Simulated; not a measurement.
# Cl4Se4Nb2, LC-ωPBE: a self-consistent calculation at fixed positions

Program: an electronic-structure code (development build), plane waves with its own PAW datasets. The cell is strained, with displaced atoms. It was generated, and needn't be a real material.

## Input

Lengths are in Å, energies in eV and positions fractional. Keys for the starting density, mixing and convergence are left out.

```yaml
crystal:
  lattice:
    - [6.145089, -0.135518, 0.010679]
    - [-3.190388, 5.670293, 0.026337]
    - [-2.585347, 1.844112, 6.274267]
  atoms:
    - { symbol: Cl, position: [0.574987, 0.343766, 0.209613] }
    - { symbol: Cl, position: [0.395587, 0.61096, 0.767867] }
    - { symbol: Se, position: [0.915927, 0.12478, 0.683603] }
    - { symbol: Se, position: [0.075599, 0.897641, 0.334121] }
    - { symbol: Cl, position: [0.175237, 0.529255, 0.215688] }
    - { symbol: Cl, position: [0.850706, 0.481148, 0.773971] }
    - { symbol: Se, position: [0.252123, 0.047738, 0.84182] }
    - { symbol: Se, position: [0.716925, 0.928932, 0.16445] }
    - { symbol: Nb, position: [0.126404, 0.223499, 0.028705] }
    - { symbol: Nb, position: [0.84474, 0.707736, 0.021119] }
kpoints:
  mp_grid: { grid: [2, 2, 2], shift: [0, 0, 0] }
magnetization:
  spin_polarized: false
scf:
  occupations: { method: fermi_dirac }
hamiltonian:
  pseudopotentials: { kind: paw }
  xc: lc_wpbe
basis:
  ecutwfc: 420
```

## Result

The hybrid ran on the mesh above. Its free energy and density were then corrected to a 4×4×3 mesh, by adding the change that a PBE run showed between the two meshes.

- Free energy: -35312.2391 eV per cell, -3531.2239 eV per atom (its zero depends on the PAW datasets)
- Valence electrons: 118
- k-points at the start of the run: 8
- Spin: not polarised

Electrons near each atom are the smooth valence density's integral over a sphere (radii in Å: Cl 1.28, Se 1.40, Nb 1.40). The spheres may overlap, only waves up to 11 Å⁻¹ are summed, and the values aren't ionic charges.

| Atom | Electrons |
|---|---|
| Cl 1 | 6.47 |
| Cl 2 | 6.31 |
| Se 3 | 15.33 |
| Se 4 | 15.54 |
| Cl 5 | 6.32 |
| Cl 6 | 6.28 |
| Se 7 | 15.34 |
| Se 8 | 15.38 |
| Nb 9 | 11.65 |
| Nb 10 | 11.41 |

Long-wave Fourier components of the smooth valence density, as its integral over the cell times exp(-iG·r), in electrons:

| h k l | d, Å | Re | Im |
|---|---|---|---|
| 0 0 1 | 6.269 | 27.9 | -2.58 |
| 0 1 0 | 5.376 | 27.2 | -0.45 |
| 1 0 0 | 5.176 | 30.4 | 0.16 |
| 1 -1 -1 | 5.141 | 15.5 | 1.91 |
| 1 -1 0 | 4.899 | 25.8 | -0.45 |
| 0 1 1 | 4.796 | 17.5 | -1.73 |
| 1 0 -1 | 4.469 | -8.44 | -0.96 |
| 1 0 1 | 3.639 | 5.77 | 2.15 |
| 0 1 -1 | 3.613 | -15.5 | 1.18 |
| 1 -1 -2 | 3.432 | -30.0 | -4.66 |
| 1 -2 -1 | 3.248 | 4.92 | 8.15 |
| 1 -1 1 | 3.221 | 7.51 | -4.18 |
| 0 0 2 | 3.134 | -23.4 | -3.87 |
| 1 1 0 | 3.128 | 5.30 | -4.01 |

This state isn't known to be the ground state.
